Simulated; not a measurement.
# Cs2S6Tb2Zn2, PBE: a self-consistent calculation at fixed positions

Program: an electronic-structure code (development build), plane waves with its own PAW datasets. The cell is a known structure type with other elements put in, then strained and with its atoms displaced. It was generated, and needn't be a real material.

## Input

Lengths are in Å, energies in eV and positions fractional. Keys for the starting density, mixing and convergence are left out.

```yaml
crystal:
  lattice:
    - [3.978767, -0.010888, -0.014599]
    - [2.010084, -7.612318, -0.045777]
    - [0.038554, -0.053449, -10.497995]
  atoms:
    - { symbol: Cs, position: [0.721094, 0.529354, 0.754535] }
    - { symbol: Cs, position: [0.2661, 0.491051, 0.279301] }
    - { symbol: S, position: [0.092964, 0.888106, 0.772709] }
    - { symbol: S, position: [0.069792, 0.077426, 0.288866] }
    - { symbol: Tb, position: [0.955566, 0.035919, 0.989422] }
    - { symbol: Tb, position: [0.985933, 0.015347, 0.533723] }
    - { symbol: S, position: [0.402368, 0.180871, 0.932379] }
    - { symbol: S, position: [0.554271, 0.784458, 0.41512] }
    - { symbol: S, position: [0.644545, 0.762571, 0.070466] }
    - { symbol: S, position: [0.3007, 0.223708, 0.573596] }
    - { symbol: Zn, position: [0.414437, 0.077768, 0.763793] }
    - { symbol: Zn, position: [0.528289, 0.91601, 0.271204] }
kpoints:
  mp_grid: { grid: [5, 3, 2], shift: [0.0, 0.5, 0.5] }
magnetization:
  spin_polarized: false
scf:
  occupations: { method: fermi_dirac }
  lower_state_search: "off"
hamiltonian:
  pseudopotentials: { kind: paw }
  xc: pbe
basis:
  ecutwfc: 420
```

## Result

- Free energy: -43279.4366 eV per cell, -3606.6197 eV per atom (its zero depends on the PAW datasets)
- Energy extrapolated to zero smearing: -43278.6358 eV per cell
- Valence electrons: 116
- k-points at the start of the run: 15
- Spin: not polarised

Electrons near each atom are the smooth valence density's integral over a sphere (radii in Å: Cs 1.40, S 1.32, Tb 1.40, Zn 1.40). The spheres may overlap, only waves up to 11 Å⁻¹ are summed, and the values aren't ionic charges.

| Atom | Electrons |
|---|---|
| Cs 1 | 6.69 |
| Cs 2 | 6.71 |
| S 3 | 5.51 |
| S 4 | 5.64 |
| Tb 5 | 17.20 |
| Tb 6 | 17.05 |
| S 7 | 5.96 |
| S 8 | 5.85 |
| S 9 | 5.24 |
| S 10 | 5.52 |
| Zn 11 | 12.07 |
| Zn 12 | 12.54 |

Long-wave Fourier components of the smooth valence density, as its integral over the cell times exp(-iG·r), in electrons:

| h k l | d, Å | Re | Im |
|---|---|---|---|
| 0 0 1 | 10.497 | -1.64 | 4.74 |
| 0 1 0 | 7.606 | 52.4 | -2.67 |
| 0 1 1 | 6.189 | 13.4 | 3.32 |
| 0 1 -1 | 6.130 | -12.0 | -6.24 |
| 0 0 2 | 5.249 | 0.51 | 6.50 |
| 0 1 2 | 4.341 | 14.9 | -4.96 |
| 0 1 -2 | 4.300 | 17.2 | -7.96 |
| 1 1 0 | 3.854 | 3.10 | -8.51 |
| 1 0 0 | 3.844 | 4.56 | -3.47 |
| 0 2 0 | 3.803 | 33.6 | -10.6 |
| 1 1 1 | 3.629 | -1.11 | 6.79 |
| 1 0 1 | 3.615 | 1.55 | 10.5 |
| 1 1 -1 | 3.607 | 0.80 | -0.59 |
| 1 0 -1 | 3.604 | -3.01 | 0.32 |

This state isn't known to be the ground state.
